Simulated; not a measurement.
# Li6Sb2, r2SCAN: a self-consistent calculation at fixed positions

Program: an electronic-structure code (development build), plane waves with its own PAW datasets. The cell is strained, with displaced atoms. It was generated, and needn't be a real material.

## Input

Lengths are in Å, energies in eV and positions fractional. Keys for the starting density, mixing and convergence are left out.

```yaml
crystal:
  lattice:
    - [-3.412634, 6.750249, 3.259972]
    - [3.444929, -0.041918, 3.376102]
    - [3.379705, 3.347007, 0.023306]
  atoms:
    - { symbol: Li, position: [0.122912, 0.381346, 0.261293] }
    - { symbol: Li, position: [0.624088, 0.869429, 0.249813] }
    - { symbol: Li, position: [0.363319, 0.134014, 0.753028] }
    - { symbol: Li, position: [0.871176, 0.636978, 0.735076] }
    - { symbol: Sb, position: [0.001189, 0.983899, 0.010924] }
    - { symbol: Sb, position: [0.498502, 0.506476, 0.99992] }
    - { symbol: Li, position: [0.241345, 0.752284, 0.503057] }
    - { symbol: Li, position: [0.751019, 0.232761, 0.492453] }
kpoints:
  mp_grid: { grid: [3, 5, 5], shift: [0.5, 0.0, 0.5] }
magnetization:
  spin_polarized: false
scf:
  occupations: { method: cold, width: 0.1033 }
  lower_state_search: "off"
hamiltonian:
  pseudopotentials: { kind: paw }
  xc: r2scan
basis:
  ecutwfc: 500
```

## Result

- Free energy: -14234.7501 eV per cell, -1779.3438 eV per atom (its zero depends on the PAW datasets)
- Energy extrapolated to zero smearing: -14234.7501 eV per cell
- Valence electrons: 48
- k-points at the start of the run: 38
- Spin: not polarised

Electrons near each atom are the smooth valence density's integral over a sphere (radii in Å: Li 1.40, Sb 1.40). The spheres may overlap, only waves up to 11 Å⁻¹ are summed, and the values aren't ionic charges.

| Atom | Electrons |
|---|---|
| Li 1 | 2.64 |
| Li 2 | 2.62 |
| Li 3 | 2.64 |
| Li 4 | 2.64 |
| Sb 5 | 13.20 |
| Sb 6 | 13.18 |
| Li 7 | 2.41 |
| Li 8 | 2.41 |

Long-wave Fourier components of the smooth valence density, as its integral over the cell times exp(-iG·r), in electrons:

| h k l | d, Å | Re | Im |
|---|---|---|---|
| 1 0 0 | 7.729 | 0.25 | -0.31 |
| 0 1 1 | 4.101 | -0.03 | 0.86 |
| 0 1 0 | 4.076 | 0.13 | 1.74 |
| 1 0 1 | 4.052 | -0.20 | -0.96 |
| 1 -1 0 | 3.955 | 18.1 | -0.52 |
| 1 1 1 | 3.890 | 17.8 | -0.43 |
| 2 0 0 | 3.865 | 17.1 | -0.19 |
| 0 0 1 | 3.855 | 17.1 | -0.80 |
| 1 -1 -1 | 3.403 | 15.7 | -0.55 |
| 2 0 1 | 3.371 | 15.5 | -0.85 |
| 1 1 0 | 3.335 | 15.3 | 0.92 |
| 2 -1 0 | 3.144 | -0.71 | -1.64 |
| 2 1 1 | 3.069 | 0.31 | 0.19 |
| 1 0 -1 | 3.055 | -0.57 | 0.36 |

This state isn't known to be the ground state.
